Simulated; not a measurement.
# HoClO4Bi2, r2SCAN: a self-consistent calculation at fixed positions

Program: an electronic-structure code (development build), plane waves with its own PAW datasets. The cell is disordered. It was generated, and needn't be a real material.

## Input

Lengths are in Å, energies in eV and positions fractional. Keys for the starting density, mixing and convergence are left out.

```yaml
crystal:
  lattice:
    - [6.274559, 0.294809, -1.047061]
    - [-0.465883, 4.806905, -0.785393]
    - [0.374665, -1.04471, 4.931768]
  atoms:
    - { symbol: Ho, position: [0.914335, 0.065994, 0.197336] }
    - { symbol: Cl, position: [0.496925, 0.823452, 0.814893] }
    - { symbol: O, position: [0.810983, 0.275487, 0.755822] }
    - { symbol: O, position: [0.894281, 0.761036, 0.571003] }
    - { symbol: O, position: [0.574485, 0.741858, 0.378703] }
    - { symbol: O, position: [0.578483, 0.298974, 0.97738] }
    - { symbol: Bi, position: [0.233895, 0.515285, 0.025349] }
    - { symbol: Bi, position: [0.432384, 0.238402, 0.45935] }
kpoints:
  mp_grid: { grid: [3, 4, 4], shift: [0.0, 0.5, 0.5] }
magnetization:
  spin_polarized: false
scf:
  occupations: { method: fermi_dirac, width: 0.0858 }
  lower_state_search: standard
hamiltonian:
  pseudopotentials: { kind: paw }
  xc: r2scan
basis:
  ecutwfc: 500
```

## Result

- Free energy: -39496.9616 eV per cell, -4937.1202 eV per atom (its zero depends on the PAW datasets)
- Energy extrapolated to zero smearing: -39496.7407 eV per cell
- Valence electrons: 82
- k-points at the start of the run: 24
- Spin: not polarised

Electrons near each atom are the smooth valence density's integral over a sphere (radii in Å: Ho 1.40, Cl 1.28, O 0.95, Bi 1.40). The spheres may overlap, only waves up to 11 Å⁻¹ are summed, and the values aren't ionic charges.

| Atom | Electrons |
|---|---|
| Ho 1 | 18.64 |
| Cl 2 | 6.24 |
| O 3 | 5.36 |
| O 4 | 5.31 |
| O 5 | 5.40 |
| O 6 | 5.43 |
| Bi 7 | 12.75 |
| Bi 8 | 12.63 |

Long-wave Fourier components of the smooth valence density, as the integral over the cell of the density times exp(-iG·r), in electrons:

| h k l | d, Å | Re | Im |
|---|---|---|---|
| 1 0 0 | 6.326 | -3.66 | 5.62 |
| 0 0 1 | 4.673 | 4.51 | -10.9 |
| 0 1 0 | 4.543 | 5.09 | -11.4 |
| 0 1 -1 | 4.106 | -1.47 | 8.19 |
| 1 0 -1 | 3.979 | 7.32 | 3.48 |
| 1 -1 0 | 3.804 | 8.40 | 13.8 |
| 1 1 0 | 3.586 | 11.5 | 15.7 |
| 1 0 1 | 3.571 | 7.21 | -13.0 |
| 1 1 -1 | 3.514 | 9.70 | 12.7 |
| 1 -1 1 | 3.378 | 2.93 | 2.36 |
| 2 0 0 | 3.163 | 10.6 | 17.2 |
| 0 1 1 | 2.783 | -8.05 | -13.2 |
| 2 0 -1 | 2.768 | -13.9 | -0.56 |
| 2 -1 0 | 2.675 | 4.99 | 13.7 |

This state isn't known to be the ground state. Spin polarisation was switched off, and a magnetic state may lie much lower.
